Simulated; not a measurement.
# ErB2Ru3, a composed functional: a self-consistent calculation at fixed positions

Program: an electronic-structure code (development build), plane waves with its own PAW datasets. The cell is a known structure type with other elements put in, at an estimated volume. It was generated, and needn't be a real material.

## Input

Lengths are in Å, energies in eV and positions fractional. Keys for the starting density, mixing and convergence are left out.

```yaml
crystal:
  lattice:
    - [2.794342, 4.839939, 0.0]
    - [-2.794342, 4.839939, 0.0]
    - [0.0, 0.0, 3.077157]
  atoms:
    - { symbol: Er, position: [0.0, 0.0, 0.0] }
    - { symbol: B, position: [0.3333, 0.3334, 0.0] }
    - { symbol: B, position: [0.6666, 0.6667, 0.0] }
    - { symbol: Ru, position: [0.5, 0.5, 0.5] }
    - { symbol: Ru, position: [0.5, 0.0, 0.5] }
    - { symbol: Ru, position: [0.0, 0.5, 0.5] }
kpoints:
  mp_grid: { grid: [2, 2, 4], shift: [0, 0, 0] }
magnetization:
  spin_polarized: false
scf:
  occupations: { method: fermi_dirac, width: 0.0344 }
hamiltonian:
  pseudopotentials: { kind: paw }
  xc:
    exchange: pbe
    correlation: pbe
    exx: { coeff: 0.331, omega: 0.332 }
basis:
  ecutwfc: 420
```

## Result

The hybrid ran on the mesh above. Its free energy and density were then corrected to a 4×4×6 mesh, by adding the change that a PBE run showed between the two meshes.

- Free energy: -30040.8462 eV per cell, -5006.8077 eV per atom (its zero depends on the PAW datasets)
- Valence electrons: 76
- Spin: not polarised

Electrons near each atom are the smooth valence density's integral over a sphere (radii in Å: Er 1.40, B 1.15, Ru 1.40). The spheres may overlap, only waves up to 11 Å⁻¹ are summed, and the values aren't ionic charges.

| Atom | Electrons |
|---|---|
| Er 1 | 20.03 |
| B 2 | 2.98 |
| B 3 | 2.98 |
| Ru 4 | 15.40 |
| Ru 5 | 15.40 |
| Ru 6 | 15.40 |

Long-wave Fourier components of the smooth valence density, as its integral over the cell times exp(-iG·r), in electrons:

| h k l | d, Å | Re | Im |
|---|---|---|---|
| 0 1 0 | 4.840 | 3.06 | 0.00 |
| 1 0 0 | 4.840 | 3.06 | 0.00 |
| 1 1 0 | 4.840 | 3.05 | 0.00 |
| 0 0 1 | 3.077 | -12.0 | 0.00 |
| 1 -1 0 | 2.794 | 7.08 | 0.00 |
| 1 2 0 | 2.794 | 7.06 | 0.00 |
| 2 1 0 | 2.794 | 7.06 | 0.00 |
| 0 1 1 | 2.597 | 20.5 | 0.00 |
| 0 1 -1 | 2.597 | 20.4 | 0.00 |
| 1 0 1 | 2.597 | 20.4 | 0.00 |
| 1 0 -1 | 2.597 | 20.5 | 0.00 |
| 1 1 1 | 2.597 | 20.5 | 0.00 |
| 1 1 -1 | 2.597 | 20.5 | 0.00 |
| 0 2 0 | 2.420 | 34.3 | 0.00 |

A later search on this cell and these settings reached a lower state, so the state above isn't the ground state.
